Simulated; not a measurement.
# In10Se16Ag2, r2SCAN: a self-consistent calculation at fixed positions

Program: an electronic-structure code (development build), plane waves with its own PAW datasets. The cell is a crystal's, with a point defect. It was generated, and needn't be a real material.

## Input

Lengths are in Å, energies in eV and positions fractional. Keys for the starting density, mixing and convergence are left out.

```yaml
crystal:
  lattice:
    - [11.786024, 0.174013, -0.134382]
    - [0.087006, 6.049321, 0.224624]
    - [5.758219, 0.537631, 12.05932]
  atoms:
    - { symbol: In, position: [0.371662, 0.461902, 0.254621] }
    - { symbol: In, position: [0.870631, 0.538163, 0.256616] }
    - { symbol: Se, position: [0.392973, 0.994057, 0.759156] }
    - { symbol: In, position: [0.855954, 0.009786, 0.77732] }
    - { symbol: In, position: [0.129697, 0.493343, 0.748245] }
    - { symbol: In, position: [0.633593, 0.45234, 0.747976] }
    - { symbol: In, position: [0.123377, 0.971353, 0.285789] }
    - { symbol: In, position: [0.635524, 0.022798, 0.232041] }
    - { symbol: Ag, position: [0.203635, 0.025606, 0.53811] }
    - { symbol: Ag, position: [0.732309, 0.963874, 0.493193] }
    - { symbol: In, position: [0.24643, 0.447757, 0.991411] }
    - { symbol: In, position: [0.76544, 0.466278, 0.011492] }
    - { symbol: Se, position: [0.072681, 0.199785, 0.085] }
    - { symbol: Se, position: [0.544307, 0.177843, 0.146625] }
    - { symbol: Se, position: [0.169367, 0.802381, 0.904783] }
    - { symbol: Se, position: [0.715398, 0.769703, 0.866499] }
    - { symbol: Se, position: [0.329848, 0.82857, 0.128457] }
    - { symbol: Se, position: [0.809672, 0.765338, 0.129464] }
    - { symbol: Se, position: [0.450952, 0.23963, 0.910833] }
    - { symbol: In, position: [0.95854, 0.227199, 0.86671] }
    - { symbol: Se, position: [0.040929, 0.723457, 0.633322] }
    - { symbol: Se, position: [0.580258, 0.692456, 0.609427] }
    - { symbol: Se, position: [0.168058, 0.290858, 0.410799] }
    - { symbol: Se, position: [0.683861, 0.322936, 0.351057] }
    - { symbol: Se, position: [0.347294, 0.24803, 0.630885] }
    - { symbol: Se, position: [0.842363, 0.298434, 0.621624] }
    - { symbol: Se, position: [0.432476, 0.706087, 0.363536] }
    - { symbol: Se, position: [0.94302, 0.717278, 0.415454] }
kpoints:
  mp_grid: { grid: [2, 3, 2], shift: [0.5, 0.0, 0.0] }
magnetization:
  spin_polarized: false
scf:
  occupations: { method: fermi_dirac }
  lower_state_search: "off"
hamiltonian:
  pseudopotentials: { kind: paw }
  xc: r2scan
total_charge: 1
basis:
  ecutwfc: 500
```

## Result

- Free energy: -158984.0150 eV per cell, -5678.0005 eV per atom (its zero depends on the PAW datasets)
- Energy extrapolated to zero smearing: -158983.8801 eV per cell
- Valence electrons: 423
- k-points at the start of the run: 6
- Spin: not polarised

Electrons near each atom are the smooth valence density's integral over a sphere (radii in Å: In 1.40, Se 1.40, Ag 1.40). The spheres may overlap, only waves up to 11 Å⁻¹ are summed, and the values aren't ionic charges.

| Atom | Electrons |
|---|---|
| In 1 | 11.42 |
| In 2 | 11.43 |
| Se 3 | 14.63 |
| In 4 | 11.89 |
| In 5 | 11.46 |
| In 6 | 11.42 |
| In 7 | 11.28 |
| In 8 | 11.88 |
| Ag 9 | 18.03 |
| Ag 10 | 17.96 |
| In 11 | 11.44 |
| In 12 | 11.35 |
| Se 13 | 14.94 |
| Se 14 | 15.51 |
| Se 15 | 14.79 |
| Se 16 | 15.35 |
| Se 17 | 14.84 |
| Se 18 | 15.17 |
| Se 19 | 14.93 |
| In 20 | 11.63 |
| Se 21 | 15.00 |
| Se 22 | 14.96 |
| Se 23 | 15.00 |
| Se 24 | 15.03 |
| Se 25 | 14.82 |
| Se 26 | 14.92 |
| Se 27 | 14.93 |
| Se 28 | 14.87 |

Long-wave Fourier components of the smooth valence density, as its integral over the cell times exp(-iG·r), in electrons:

| h k l | d, Å | Re | Im |
|---|---|---|---|
| 0 0 1 | 12.099 | -12.5 | 4.77 |
| 1 0 0 | 10.694 | 2.43 | 3.48 |
| 1 0 1 | 10.492 | -3.60 | 7.18 |
| 1 0 -1 | 6.731 | -12.9 | -15.0 |
| 1 0 2 | 6.582 | 22.9 | -6.53 |
| 0 0 2 | 6.049 | -16.8 | -5.24 |
| 0 1 0 | 6.035 | 15.6 | -4.37 |
| 2 0 1 | 5.890 | 0.41 | 14.6 |
| 0 1 1 | 5.569 | -4.87 | -6.03 |
| 1 1 1 | 5.371 | 3.37 | -1.29 |
| 2 0 0 | 5.347 | -38.3 | -5.30 |
| 1 -1 0 | 5.268 | 12.6 | -26.3 |
| 2 0 2 | 5.246 | -27.0 | -22.1 |
| 0 1 -1 | 5.246 | -15.0 | -12.0 |

This state isn't known to be the ground state.
